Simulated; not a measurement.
# Cu2Y, a composed functional: a self-consistent calculation at fixed positions

Program: an electronic-structure code (development build), plane waves with its own PAW datasets. The cell is a known structure type with other elements put in, at an estimated volume. It was generated, and needn't be a real material.

## Input

Lengths are in Å, energies in eV and positions fractional. Keys for the starting density, mixing and convergence are left out.

```yaml
crystal:
  lattice:
    - [0.0, 4.009192, 0.0]
    - [4.009192, 0.0, 0.0]
    - [2.004596, 2.004596, -4.871767]
  atoms:
    - { symbol: Cu, position: [0.75, 0.25, 0.5] }
    - { symbol: Cu, position: [0.25, 0.75, 0.5] }
    - { symbol: "Y", position: [0.0, 0.0, 0.0] }
kpoints:
  mp_grid: { grid: [3, 3, 2], shift: [0, 0, 0] }
magnetization:
  spin_polarized: false
scf:
  occupations: { method: gaussian, width: 0.0914 }
hamiltonian:
  pseudopotentials: { kind: paw }
  xc:
    exchange: pbe
    correlation: pbe
    exx: { coeff: 0.432, omega: 0.323 }
basis:
  ecutwfc: 420
```

## Result

The hybrid ran on the mesh above. Its free energy and density were then corrected to a 5×5×4 mesh, by adding the change that a PBE run showed between the two meshes.

- Free energy: -17098.9209 eV per cell, -5699.6403 eV per atom (its zero depends on the PAW datasets)
- Valence electrons: 49
- k-points at the start of the run: 8
- Spin: not polarised

Electrons near each atom are the smooth valence density's integral over a sphere (radii in Å: Cu 1.40, Y 1.40). The spheres may overlap, only waves up to 11 Å⁻¹ are summed, and the values aren't ionic charges.

| Atom | Electrons |
|---|---|
| Cu 1 | 18.18 |
| Cu 2 | 18.18 |
| Y 3 | 8.58 |

Long-wave Fourier components of the smooth valence density, as the integral over the cell of the density times exp(-iG·r), in electrons:

| h k l | d, Å | Re | Im |
|---|---|---|---|
| 0 0 1 | 4.872 | -26.5 | 0.00 |
| 0 1 0 | 3.708 | 6.24 | 0.00 |
| 0 1 1 | 3.708 | 6.23 | 0.00 |
| 1 0 0 | 3.708 | 6.24 | 0.00 |
| 1 0 1 | 3.708 | 6.23 | 0.00 |
| 1 1 1 | 2.835 | -23.6 | 0.00 |
| 1 -1 0 | 2.835 | -23.6 | 0.00 |
| 0 1 2 | 2.524 | 4.18 | 0.00 |
| 0 1 -1 | 2.524 | 4.18 | 0.00 |
| 1 0 2 | 2.524 | 4.18 | 0.00 |
| 1 0 -1 | 2.524 | 4.18 | 0.00 |
| 1 1 0 | 2.450 | 30.4 | 0.00 |
| 1 1 2 | 2.450 | 30.4 | 0.00 |
| 1 -1 1 | 2.450 | 30.4 | 0.00 |

This state isn't known to be the ground state.
